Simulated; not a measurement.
# Tm3Br3Ga, PBE: a self-consistent calculation at fixed positions

Program: an electronic-structure code (development build), plane waves with its own PAW datasets. The cell is a known structure type with other elements put in, then strained and with its atoms displaced. It was generated, and needn't be a real material.

## Input

Lengths are in Å, energies in eV and positions fractional. Keys for the starting density, mixing and convergence are left out.

```yaml
crystal:
  lattice:
    - [5.811594, -0.006507, 0.021275]
    - [-0.006507, 5.790313, 0.007162]
    - [0.021275, 0.007162, 5.825359]
  atoms:
    - { symbol: Tm, position: [0.50502, 0.473102, 0.009188] }
    - { symbol: Tm, position: [0.993702, 0.508332, 0.508177] }
    - { symbol: Tm, position: [0.522375, 0.995739, 0.468533] }
    - { symbol: Br, position: [0.507155, 0.01392, 0.043267] }
    - { symbol: Br, position: [0.987508, 0.505281, 0.013662] }
    - { symbol: Br, position: [0.97563, 0.995503, 0.502349] }
    - { symbol: Ga, position: [0.457721, 0.495734, 0.516477] }
kpoints:
  mp_grid: { grid: [3, 3, 3], shift: [0.5, 0.5, 0.5] }
magnetization:
  spin_polarized: false
scf:
  occupations: { method: fermi_dirac }
  lower_state_search: "off"
hamiltonian:
  pseudopotentials: { kind: paw }
  xc: pbe
basis:
  ecutwfc: 420
```

## Result

- Free energy: -50875.0294 eV per cell, -7267.8613 eV per atom (its zero depends on the PAW datasets)
- Energy extrapolated to zero smearing: -50874.4794 eV per cell
- Valence electrons: 103
- k-points at the start of the run: 14
- Spin: not polarised

Electrons near each atom are the smooth valence density's integral over a sphere (radii in Å: Tm 1.40, Br 1.40, Ga 1.40). The spheres may overlap, only waves up to 11 Å⁻¹ are summed, and the values aren't ionic charges.

| Atom | Electrons |
|---|---|
| Tm 1 | 20.90 |
| Tm 2 | 20.90 |
| Tm 3 | 21.01 |
| Br 4 | 6.26 |
| Br 5 | 6.16 |
| Br 6 | 6.19 |
| Ga 7 | 12.17 |

Long-wave Fourier components of the smooth valence density, as its integral over the cell times exp(-iG·r), in electrons:

| h k l | d, Å | Re | Im |
|---|---|---|---|
| 0 0 1 | 5.825 | -26.3 | -4.82 |
| 1 0 0 | 5.811 | -26.0 | 2.73 |
| 0 1 0 | 5.790 | -26.2 | -2.28 |
| 1 0 1 | 4.129 | -11.8 | 5.38 |
| 0 1 1 | 4.112 | -11.7 | -9.97 |
| 1 -1 0 | 4.106 | -12.3 | 0.10 |
| 0 1 -1 | 4.102 | -11.3 | 0.76 |
| 1 0 -1 | 4.099 | -13.4 | -5.42 |
| 1 1 0 | 4.097 | -12.4 | 9.11 |
| 1 1 1 | 3.362 | 30.7 | 0.79 |
| 1 -1 1 | 3.362 | 29.9 | -4.11 |
| 1 -1 -1 | 3.351 | 29.6 | -11.6 |
| 1 1 -1 | 3.340 | 30.0 | -6.66 |
| 0 0 2 | 2.913 | 61.7 | -1.17 |

This state isn't known to be the ground state.
